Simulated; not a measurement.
# NdGa3Cu, a composed functional: a self-consistent calculation at fixed positions

Program: an electronic-structure code (development build), plane waves with its own PAW datasets. The cell is a crystal's, with a point defect. It was generated, and needn't be a real material.

## Input

Lengths are in Å, energies in eV and positions fractional. Keys for the starting density, mixing and convergence are left out.

```yaml
crystal:
  lattice:
    - [-0.017975, 4.137259, -0.042402]
    - [4.228122, -0.017975, -0.013678]
    - [2.122024, 2.112191, -5.168011]
  atoms:
    - { symbol: Nd, position: [0.168168, 0.159989, 0.728847] }
    - { symbol: Ga, position: [0.518233, 0.481946, 0.986257] }
    - { symbol: Cu, position: [0.912417, 0.430164, 0.234616] }
    - { symbol: Ga, position: [0.3246, 0.847682, 0.236595] }
    - { symbol: Ga, position: [0.73647, 0.737074, 0.551734] }
kpoints:
  mp_grid: { grid: [5, 5, 4], shift: [0.5, 0.5, 0.0] }
magnetization:
  spin_polarized: false
scf:
  occupations: { method: fermi_dirac }
  lower_state_search: "off"
hamiltonian:
  pseudopotentials: { kind: paw }
  xc: { exchange: { rpbe: 0.19, b88: 0.81 }, correlation: pbe }
basis:
  ecutwfc: 420
```

## Result

- Free energy: -25363.3832 eV per cell, -5072.6766 eV per atom (its zero depends on the PAW datasets)
- Energy extrapolated to zero smearing: -25363.0731 eV per cell
- Valence electrons: 72
- k-points at the start of the run: 51
- Spin: not polarised

Electrons near each atom are the smooth valence density's integral over a sphere (radii in Å: Nd 1.40, Ga 1.40, Cu 1.40). The spheres may overlap, only waves up to 11 Å⁻¹ are summed, and the values aren't ionic charges.

| Atom | Electrons |
|---|---|
| Nd 1 | 11.58 |
| Ga 2 | 12.48 |
| Cu 3 | 18.67 |
| Ga 4 | 12.25 |
| Ga 5 | 12.40 |

Long-wave Fourier components of the smooth valence density, as its integral over the cell times exp(-iG·r), in electrons:

| h k l | d, Å | Re | Im |
|---|---|---|---|
| 0 0 1 | 5.139 | 1.76 | -13.4 |
| 0 1 1 | 3.919 | -5.33 | 2.11 |
| 0 1 0 | 3.901 | -15.2 | 3.42 |
| 1 0 1 | 3.865 | -5.73 | -13.5 |
| 1 0 0 | 3.810 | 2.13 | 3.27 |
| 1 -1 0 | 2.970 | 0.84 | -5.27 |
| 1 1 1 | 2.944 | 3.40 | -1.01 |
| 0 1 2 | 2.671 | -0.26 | 8.94 |
| 1 0 2 | 2.666 | -15.4 | 9.41 |
| 0 1 -1 | 2.653 | -12.0 | -17.7 |
| 1 0 -1 | 2.612 | -8.66 | -0.19 |
| 1 -1 1 | 2.583 | -4.75 | 28.0 |
| 1 1 2 | 2.576 | 2.05 | 29.4 |
| 0 0 2 | 2.570 | -11.6 | -8.96 |

This state isn't known to be the ground state.
